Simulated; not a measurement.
# Cu2FeIS4, PBE: a self-consistent calculation at fixed positions

Program: an electronic-structure code (development build), plane waves with its own PAW datasets. The cell is disordered. It was generated, and needn't be a real material.

## Input

Lengths are in Å, energies in eV and positions fractional. Keys for the starting density, mixing and convergence are left out.

```yaml
crystal:
  lattice:
    - [5.411578, 1.317413, 1.22271]
    - [0.077367, 7.294724, -0.999402]
    - [1.103877, 0.266875, 5.454947]
  atoms:
    - { symbol: Cu, position: [0.993526, 0.551458, 0.004627] }
    - { symbol: Cu, position: [0.192354, 0.210902, 0.528241] }
    - { symbol: Fe, position: [0.582549, 0.363703, 0.868551] }
    - { symbol: I, position: [0.675654, 0.951935, 0.00812] }
    - { symbol: S, position: [0.106919, 0.877129, 0.246999] }
    - { symbol: S, position: [0.835079, 0.240837, 0.266908] }
    - { symbol: S, position: [0.391108, 0.544144, 0.429786] }
    - { symbol: S, position: [0.466432, 0.864615, 0.621698] }
kpoints:
  mp_grid: { grid: [4, 3, 4], shift: [0.0, 0.5, 0.0] }
magnetization:
  spin_polarized: false
scf:
  occupations: { method: fermi_dirac }
  lower_state_search: "off"
hamiltonian:
  pseudopotentials: { kind: paw }
  xc: pbe
basis:
  ecutwfc: 420
```

## Result

- Free energy: -28841.7084 eV per cell, -3605.2135 eV per atom (its zero depends on the PAW datasets)
- Energy extrapolated to zero smearing: -28841.4351 eV per cell
- Valence electrons: 95
- k-points at the start of the run: 26
- Spin: not polarised

Electrons near each atom are the smooth valence density's integral over a sphere (radii in Å: Cu 1.40, Fe 1.40, I 1.40, S 1.32). The spheres may overlap, only waves up to 11 Å⁻¹ are summed, and the values aren't ionic charges.

| Atom | Electrons |
|---|---|
| Cu 1 | 17.89 |
| Cu 2 | 17.90 |
| Fe 3 | 14.78 |
| I 4 | 14.89 |
| S 5 | 4.88 |
| S 6 | 4.91 |
| S 7 | 4.89 |
| S 8 | 4.88 |

Long-wave Fourier components of the smooth valence density, as its integral over the cell times exp(-iG·r), in electrons:

| h k l | d, Å | Re | Im |
|---|---|---|---|
| 0 1 0 | 7.069 | -5.39 | -14.6 |
| 1 0 0 | 5.013 | 2.87 | 1.17 |
| 0 0 1 | 4.992 | 15.7 | 4.41 |
| 1 1 0 | 4.731 | -16.5 | 5.64 |
| 1 0 1 | 4.717 | 1.56 | 20.4 |
| 0 1 -1 | 4.500 | -19.4 | 20.9 |
| 1 1 1 | 4.064 | -4.14 | 24.4 |
| 1 -1 1 | 3.798 | -22.6 | -3.78 |
| 0 1 1 | 3.756 | -4.07 | 9.61 |
| 1 -1 0 | 3.653 | -1.77 | -1.21 |
| 0 2 0 | 3.534 | 5.53 | 6.47 |
| 1 2 0 | 3.341 | -14.2 | -8.23 |
| 0 2 -1 | 3.183 | 38.0 | 14.1 |
| 1 1 -1 | 3.029 | -3.56 | 22.9 |

This state isn't known to be the ground state.
